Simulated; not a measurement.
# Sc4Au4, PBE: a self-consistent calculation at fixed positions

Program: an electronic-structure code (development build), plane waves with its own PAW datasets. The cell is strained, with displaced atoms. It was generated, and needn't be a real material.

## Input

Lengths are in Å, energies in eV and positions fractional. Keys for the starting density, mixing and convergence are left out.

```yaml
crystal:
  lattice:
    - [6.811334, 3.33488, -0.039558]
    - [-0.007266, 6.684292, 0.04313]
    - [-0.030561, 0.021565, 3.442151]
  atoms:
    - { symbol: Sc, position: [0.212646, 0.202336, 0.50605] }
    - { symbol: Sc, position: [0.261849, 0.661234, 0.420007] }
    - { symbol: Sc, position: [0.717376, 0.332944, 0.485879] }
    - { symbol: Sc, position: [0.747957, 0.834497, 0.512515] }
    - { symbol: Au, position: [0.037081, 0.029058, 0.088079] }
    - { symbol: Au, position: [0.994277, 0.434527, 0.020882] }
    - { symbol: Au, position: [0.515895, 0.226774, 0.902544] }
    - { symbol: Au, position: [0.461307, 0.807718, 0.081974] }
kpoints:
  mp_grid: { grid: [3, 3, 5], shift: [0.0, 0.0, 0.5] }
magnetization:
  spin_polarized: false
scf:
  occupations: { method: fermi_dirac, width: 0.0133 }
  lower_state_search: "off"
hamiltonian:
  pseudopotentials: { kind: paw }
  xc: pbe
basis:
  ecutwfc: 420
```

## Result

- Free energy: -61143.8254 eV per cell, -7642.9782 eV per atom (its zero depends on the PAW datasets)
- Energy extrapolated to zero smearing: -61143.8231 eV per cell
- Valence electrons: 120
- k-points at the start of the run: 23
- Spin: not polarised

Electrons near each atom are the smooth valence density's integral over a sphere (radii in Å: Sc 1.40, Au 1.40). The spheres may overlap, only waves up to 11 Å⁻¹ are summed, and the values aren't ionic charges.

| Atom | Electrons |
|---|---|
| Sc 1 | 10.05 |
| Sc 2 | 9.70 |
| Sc 3 | 9.71 |
| Sc 4 | 9.47 |
| Au 5 | 18.10 |
| Au 6 | 18.15 |
| Au 7 | 18.04 |
| Au 8 | 18.01 |

Long-wave Fourier components of the smooth valence density, as its integral over the cell times exp(-iG·r), in electrons:

| h k l | d, Å | Re | Im |
|---|---|---|---|
| 1 0 0 | 6.814 | -0.45 | -5.71 |
| 0 1 0 | 6.006 | 7.38 | -11.7 |
| 1 1 0 | 5.996 | -1.52 | -12.6 |
| 1 -1 0 | 3.761 | -8.04 | 5.19 |
| 2 1 0 | 3.754 | -8.75 | -15.4 |
| 0 0 1 | 3.442 | 18.9 | -10.8 |
| 2 0 0 | 3.407 | 22.3 | -6.63 |
| 1 2 0 | 3.342 | 20.8 | -0.91 |
| 1 0 -1 | 3.094 | 8.60 | 4.27 |
| 1 0 1 | 3.050 | -4.06 | -12.6 |
| 0 1 1 | 3.011 | 17.5 | -8.49 |
| 0 2 0 | 3.003 | -15.3 | 10.5 |
| 2 2 0 | 2.998 | 7.06 | 3.81 |
| 1 1 1 | 2.989 | -17.5 | -17.7 |

This state isn't known to be the ground state.
